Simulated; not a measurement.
# Cr2S4H2, r2SCAN: a self-consistent calculation at fixed positions

Program: an electronic-structure code (development build), plane waves with its own PAW datasets. The cell is a known structure type with other elements put in, at an estimated volume. It was generated, and needn't be a real material.

## Input

Lengths are in Å, energies in eV and positions fractional. Keys for the starting density, mixing and convergence are left out.

```yaml
crystal:
  lattice:
    - [3.60781403, 0.0, 0.0]
    - [-1.80390701, 3.12445917, 0.0]
    - [-3.60781403, 2.08296408, 10.79478759]
  atoms:
    - { symbol: Cr, position: [0.0, 0.0, 0.0] }
    - { symbol: Cr, position: [0.0, 0.0, 0.5] }
    - { symbol: S, position: [0.6075, 0.3925, 0.41125] }
    - { symbol: S, position: [0.6075, 0.3925, 0.91125] }
    - { symbol: S, position: [0.4246, 0.5754, 0.1369] }
    - { symbol: S, position: [0.4246, 0.5754, 0.6369] }
    - { symbol: H, position: [0.4903, 0.5097, 0.23545] }
    - { symbol: H, position: [0.4903, 0.5097, 0.73545] }
kpoints:
  mp_grid: { grid: [6, 6, 2], shift: [0.5, 0.5, 0.5] }
magnetization:
  spin_polarized: true
scf:
  occupations: { method: fermi_dirac, width: 0.069 }
hamiltonian:
  pseudopotentials: { kind: paw }
  xc: r2scan
basis:
  ecutwfc: 500
```

## Result

- Free energy: -10420.6671 eV per cell, -1302.5834 eV per atom (its zero depends on the PAW datasets)
- Energy extrapolated to zero smearing: -10420.6669 eV per cell
- Valence electrons: 54
- k-points at the start of the run: 21
- Spin: collinear
- Total spin moment of the cell: about 6.0 μB

Electrons near each atom are the smooth valence density's integral over a sphere (radii in Å: Cr 1.40, S 1.32, H 0.66). The spheres may overlap, only waves up to 11 Å⁻¹ are summed, and the values aren't ionic charges. The spin moments are the program's own, from other spheres that don't overlap.

| Atom | Electrons | Spin moment, μB |
|---|---|---|
| Cr 1 | 13.41 | 2.69 |
| Cr 2 | 13.41 | 2.69 |
| S 3 | 5.60 | -0.04 |
| S 4 | 5.60 | -0.04 |
| S 5 | 5.86 | 0.00 |
| S 6 | 5.86 | 0.00 |
| H 7 | 1.13 | 0.00 |
| H 8 | 1.13 | 0.00 |

Long-wave Fourier components of the smooth valence density, as its integral over the cell times exp(-iG·r), in electrons:

| h k l | d, Å | Re | Im |
|---|---|---|---|
| 0 0 2 | 5.397 | 25.1 | -1.18 |
| 0 1 0 | 3.068 | 8.47 | -0.94 |
| 1 -1 -2 | 3.068 | 8.48 | -0.94 |
| 1 0 0 | 3.068 | 8.47 | 0.94 |
| 0 1 2 | 2.915 | 23.6 | -0.76 |
| 1 0 -2 | 2.915 | 23.6 | 0.76 |
| 1 -1 0 | 2.915 | 23.6 | -0.76 |
| 0 0 4 | 2.699 | 11.5 | 5.20 |
| 0 1 -2 | 2.473 | 12.9 | -2.27 |
| 1 -1 -4 | 2.473 | 12.9 | -2.27 |
| 1 0 2 | 2.473 | 12.9 | 2.27 |
| 0 1 4 | 2.248 | 18.4 | -2.84 |
| 1 0 -4 | 2.248 | 18.4 | 2.84 |
| 1 -1 2 | 2.248 | 18.4 | -2.84 |

This state isn't known to be the ground state.
